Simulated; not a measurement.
# Pr2Cu6Sn2, a composed functional: a self-consistent calculation at fixed positions

Program: an electronic-structure code (development build), plane waves with its own PAW datasets. The cell is a known structure type with other elements put in, at an estimated volume. It was generated, and needn't be a real material.

## Input

Lengths are in Å, energies in eV and positions fractional. Keys for the starting density, mixing and convergence are left out.

```yaml
crystal:
  lattice:
    - [3.003955, 1.734337, 4.883593]
    - [-3.003955, 1.734337, 4.883593]
    - [0.0, -3.468663, 4.883593]
  atoms:
    - { symbol: Pr, position: [0.25, 0.25, 0.25] }
    - { symbol: Pr, position: [0.75, 0.75, 0.75] }
    - { symbol: Cu, position: [0.7887, 0.7113, 0.25] }
    - { symbol: Cu, position: [0.25, 0.7887, 0.7113] }
    - { symbol: Cu, position: [0.7113, 0.25, 0.7887] }
    - { symbol: Cu, position: [0.2113, 0.2887, 0.75] }
    - { symbol: Cu, position: [0.75, 0.2113, 0.2887] }
    - { symbol: Cu, position: [0.2887, 0.75, 0.2113] }
    - { symbol: Sn, position: [0.0, 0.0, 0.0] }
    - { symbol: Sn, position: [0.5, 0.5, 0.5] }
kpoints:
  mp_grid: { grid: [4, 4, 4], shift: [0.0, 0.0, 0.0] }
magnetization:
  spin_polarized: false
scf:
  occupations: { method: gaussian, width: 0.0797 }
  lower_state_search: "off"
hamiltonian:
  pseudopotentials: { kind: paw }
  xc: { exchange: rpbe, correlation: vwn5 }
basis:
  ecutwfc: 420
```

## Result

- Free energy: -66163.2691 eV per cell, -6616.3269 eV per atom (its zero depends on the PAW datasets)
- Energy extrapolated to zero smearing: -66163.1981 eV per cell
- Valence electrons: 168
- k-points at the start of the run: 13
- Spin: not polarised

Electrons near each atom are the smooth valence density's integral over a sphere (radii in Å: Pr 1.40, Cu 1.40, Sn 1.40). The spheres may overlap, only waves up to 11 Å⁻¹ are summed, and the values aren't ionic charges.

| Atom | Electrons |
|---|---|
| Pr 1 | 10.56 |
| Pr 2 | 10.56 |
| Cu 3 | 19.41 |
| Cu 4 | 19.41 |
| Cu 5 | 19.41 |
| Cu 6 | 19.41 |
| Cu 7 | 19.41 |
| Cu 8 | 19.41 |
| Sn 9 | 13.93 |
| Sn 10 | 13.93 |

Long-wave Fourier components of the smooth valence density, as its integral over the cell times exp(-iG·r), in electrons:

| h k l | d, Å | Re | Im |
|---|---|---|---|
| 0 1 1 | 4.242 | 35.3 | 0.00 |
| 1 0 1 | 4.242 | 35.3 | 0.00 |
| 1 1 0 | 4.242 | 35.3 | 0.00 |
| 0 1 -1 | 3.004 | -3.26 | 0.00 |
| 1 0 -1 | 3.004 | -3.26 | 0.00 |
| 1 -1 0 | 3.004 | -3.26 | 0.00 |
| 1 1 2 | 2.995 | 0.08 | 0.00 |
| 1 2 1 | 2.995 | 0.08 | 0.00 |
| 2 1 1 | 2.995 | 0.08 | 0.00 |
| 0 1 2 | 2.559 | 25.6 | 0.00 |
| 0 2 1 | 2.559 | -25.6 | 0.00 |
| 1 0 2 | 2.559 | -25.6 | 0.00 |
| 1 2 0 | 2.559 | 25.6 | 0.00 |
| 2 0 1 | 2.559 | 25.6 | 0.00 |

This state isn't known to be the ground state.
